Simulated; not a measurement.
# ScNH6C, PBE: a self-consistent calculation at fixed positions

Program: an electronic-structure code (development build), plane waves with its own PAW datasets. The system is an isolated atom, molecule or cluster in a periodic box.

## Input

Lengths are in Å, energies in eV and positions fractional. Keys for the starting density, mixing and convergence are left out.

```yaml
crystal:
  lattice:
    - [15.514809, 0.0, 0.0]
    - [0.0, 12.620333, 0.0]
    - [0.0, 0.0, 14.990307]
  atoms:
    - { symbol: Sc, position: [0.469605679, 0.569743026, 0.455492726] }
    - { symbol: "N", position: [0.604461266, 0.517366645, 0.421158538] }
    - { symbol: H, position: [0.629318176, 0.447261745, 0.47207121] }
    - { symbol: H, position: [0.611545766, 0.477320973, 0.358619173] }
    - { symbol: H, position: [0.653504507, 0.57403569, 0.425952118] }
    - { symbol: C, position: [0.407135436, 0.484001671, 0.58850347] }
    - { symbol: H, position: [0.45477472, 0.42596431, 0.61147293] }
    - { symbol: H, position: [0.394943577, 0.538229669, 0.641380827] }
    - { symbol: H, position: [0.346495493, 0.440780939, 0.570885851] }
kpoints:
  mp_grid: { grid: [1, 1, 1], shift: [0.0, 0.0, 0.0] }
magnetization:
  spin_polarized: true
scf:
  occupations: { method: fermi_dirac }
hamiltonian:
  pseudopotentials: { kind: paw }
  xc: pbe
total_charge: 1
basis:
  ecutwfc: 420
```

## Result

- Free energy: -2860.6807 eV per cell, -317.8534 eV per atom (its zero depends on the PAW datasets)
- Energy extrapolated to zero smearing: -2860.6626 eV per cell
- Valence electrons: 25
- k-points at the start of the run: 1
- Spin: collinear
- Total spin moment of the cell: about 1.0 μB

Electrons near each atom are the smooth valence density's integral over a sphere (radii in Å: Sc 1.40, N 1.02, H 0.66, C 1.06). The spheres may overlap, only waves up to 11 Å⁻¹ are summed, and the values aren't ionic charges. The spin moments are the program's own, from other spheres that don't overlap.

| Atom | Electrons | Spin moment, μB |
|---|---|---|
| Sc 1 | 9.35 | 0.48 |
| N 2 | 5.24 | 0.00 |
| H 3 | 0.64 | 0.00 |
| H 4 | 0.85 | 0.00 |
| H 5 | 0.89 | 0.00 |
| C 6 | 4.31 | -0.01 |
| H 7 | 0.86 | 0.00 |
| H 8 | 0.89 | 0.00 |
| H 9 | 0.83 | 0.00 |

Long-wave Fourier components of the smooth valence density, as its integral over the cell times exp(-iG·r), in electrons:

| h k l | d, Å | Re | Im |
|---|---|---|---|
| 1 0 0 | 15.515 | -21.2 | -0.91 |
| 0 0 1 | 14.990 | -21.8 | -2.32 |
| 0 1 0 | 12.620 | -23.0 | 3.74 |
| 1 0 1 | 10.780 | 22.5 | 2.86 |
| 1 0 -1 | 10.780 | 14.8 | -1.36 |
| 1 1 0 | 9.790 | 19.3 | -2.91 |
| 1 -1 0 | 9.790 | 19.6 | 4.34 |
| 0 1 1 | 9.654 | 21.9 | -1.46 |
| 0 1 -1 | 9.654 | 18.3 | -5.67 |
| 1 1 1 | 8.197 | -22.3 | 0.80 |
| 1 1 -1 | 8.197 | -11.7 | 4.96 |
| 1 -1 1 | 8.197 | -19.2 | -5.76 |
| 1 -1 -1 | 8.197 | -15.0 | -2.33 |
| 2 0 0 | 7.757 | 12.2 | 2.29 |

This state isn't known to be the ground state.
